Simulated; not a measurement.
# Ni3W3Sb3, ωPBEh: a self-consistent calculation at fixed positions

Program: an electronic-structure code (development build), plane waves with its own PAW datasets. The cell is a known structure type with other elements put in, then strained and with its atoms displaced. It was generated, and needn't be a real material.

## Input

Lengths are in Å, energies in eV and positions fractional. Keys for the starting density, mixing and convergence are left out.

```yaml
crystal:
  lattice:
    - [3.352487, 5.475692, 0.102762]
    - [-3.295824, 5.442978, 0.146142]
    - [-0.027415, 0.090818, 3.989608]
  atoms:
    - { symbol: Ni, position: [0.170639, 0.775456, 0.996162] }
    - { symbol: Ni, position: [0.747537, 0.952694, 0.977653] }
    - { symbol: Ni, position: [0.025693, 0.231905, 0.018619] }
    - { symbol: W, position: [0.58431, 0.374891, 0.463035] }
    - { symbol: W, position: [0.374393, 0.01336, 0.538783] }
    - { symbol: W, position: [0.940852, 0.6368, 0.489582] }
    - { symbol: Sb, position: [0.348417, 0.336915, 0.924305] }
    - { symbol: Sb, position: [0.609474, 0.7059, 0.998831] }
    - { symbol: Sb, position: [0.015885, 0.005059, 0.437806] }
kpoints:
  mp_grid: { grid: [2, 2, 3], shift: [0, 0, 0] }
magnetization:
  spin_polarized: false
scf:
  occupations: { method: fermi_dirac, width: 0.0479 }
hamiltonian:
  pseudopotentials: { kind: paw }
  xc: wpbeh
basis:
  ecutwfc: 420
```

## Result

The hybrid ran on the mesh above. Its free energy and density were then corrected to a 3×3×5 mesh, by adding the change that a PBE run showed between the two meshes.

- Free energy: -68089.3620 eV per cell, -7565.4847 eV per atom (its zero depends on the PAW datasets)
- Valence electrons: 141
- k-points at the start of the run: 8
- Spin: not polarised

Electrons near each atom are the smooth valence density's integral over a sphere (radii in Å: Ni 1.38, W 1.40, Sb 1.40). The spheres may overlap, only waves up to 11 Å⁻¹ are summed, and the values aren't ionic charges.

| Atom | Electrons |
|---|---|
| Ni 1 | 18.20 |
| Ni 2 | 18.28 |
| Ni 3 | 18.06 |
| W 4 | 12.44 |
| W 5 | 12.65 |
| W 6 | 12.27 |
| Sb 7 | 13.68 |
| Sb 8 | 13.71 |
| Sb 9 | 14.03 |

Long-wave Fourier components of the smooth valence density, as its integral over the cell times exp(-iG·r), in electrons:

| h k l | d, Å | Re | Im |
|---|---|---|---|
| 1 0 0 | 5.704 | 12.2 | -2.35 |
| 0 1 0 | 5.650 | 18.8 | 5.28 |
| 1 1 0 | 5.455 | 4.49 | 3.93 |
| 0 0 1 | 3.986 | 28.0 | 1.14 |
| 1 -1 0 | 3.324 | 17.8 | 0.97 |
| 0 1 1 | 3.313 | 4.67 | 6.05 |
| 1 1 1 | 3.291 | -8.18 | -4.93 |
| 1 0 1 | 3.286 | 8.11 | -10.0 |
| 1 0 -1 | 3.249 | 0.73 | 6.04 |
| 2 1 0 | 3.205 | 5.98 | -17.0 |
| 0 1 -1 | 3.204 | 4.31 | 6.93 |
| 1 2 0 | 3.176 | -5.75 | 1.48 |
| 1 1 -1 | 3.151 | 4.06 | 11.7 |
| 2 0 0 | 2.852 | 7.54 | -12.4 |

This state isn't known to be the ground state.
